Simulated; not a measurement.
# Li4O4, r2SCAN: a self-consistent calculation at fixed positions

Program: an electronic-structure code (development build), plane waves with its own PAW datasets. The cell matches entry 1514085 of the Crystallography Open Database, at 0.966 times its volume per atom.

## Input

Lengths are in Å, energies in eV and positions fractional. Keys for the starting density, mixing and convergence are left out.

```yaml
crystal:
  lattice:
    - [3.11622324, 0.0, 0.0]
    - [-1.55811162, 2.69873335, 0.0]
    - [0.0, 0.0, 3.81063936]
  atoms:
    - { symbol: Li, position: [0.3333, 0.6667, 0.408] }
    - { symbol: Li, position: [0.6666, 0.3333, 0.908] }
    - { symbol: Li, position: [0.3333, 0.6667, 0.092] }
    - { symbol: Li, position: [0.6667, 0.3334, 0.592] }
    - { symbol: O, position: [0.3333, 0.6667, 0.667] }
    - { symbol: O, position: [0.6666, 0.3333, 0.167] }
    - { symbol: O, position: [0.3333, 0.6667, 0.833] }
    - { symbol: O, position: [0.6667, 0.3334, 0.333] }
kpoints:
  mp_grid: { grid: [7, 7, 5], shift: [0.0, 0.0, 0.0] }
magnetization:
  spin_polarized: false
scf:
  occupations: { method: tetrahedron }
  lower_state_search: "off"
hamiltonian:
  pseudopotentials: { kind: paw }
  xc: r2scan
basis:
  ecutwfc: 500
```

## Result

- Free energy: -2859.2027 eV per cell, -357.4003 eV per atom (its zero depends on the PAW datasets)
- Valence electrons: 36
- k-points at the start of the run: 72
- Spin: not polarised

Electrons near each atom are the smooth valence density's integral over a sphere (radii in Å: Li 1.40, O 0.95). The spheres may overlap, only waves up to 11 Å⁻¹ are summed, and the values aren't ionic charges.

| Atom | Electrons |
|---|---|
| Li 1 | 12.80 |
| Li 2 | 12.80 |
| Li 3 | 12.80 |
| Li 4 | 12.80 |
| O 5 | 10.18 |
| O 6 | 10.18 |
| O 7 | 10.18 |
| O 8 | 10.18 |

Long-wave Fourier components of the smooth valence density, as its integral over the cell times exp(-iG·r), in electrons:

| h k l | d, Å | Re | Im |
|---|---|---|---|
| 0 1 0 | 2.699 | -11.8 | 0.00 |
| 1 0 0 | 2.699 | -11.8 | 0.00 |
| 1 -1 0 | 2.699 | -11.9 | 0.00 |
| 0 1 1 | 2.202 | -7.29 | 0.00 |
| 0 1 -1 | 2.202 | 7.29 | 0.00 |
| 1 0 1 | 2.202 | 7.29 | 0.00 |
| 1 0 -1 | 2.202 | -7.29 | 0.00 |
| 1 -1 1 | 2.202 | -7.29 | 0.00 |
| 1 -1 -1 | 2.202 | 7.29 | 0.00 |
| 0 0 2 | 1.905 | -2.00 | 0.00 |
| 1 1 0 | 1.558 | 14.4 | 0.00 |
| 2 -1 0 | 1.558 | 14.4 | 0.01 |
| 1 -2 0 | 1.558 | 14.4 | 0.01 |
| 0 1 2 | 1.556 | 1.06 | 0.00 |

This state isn't known to be the ground state.
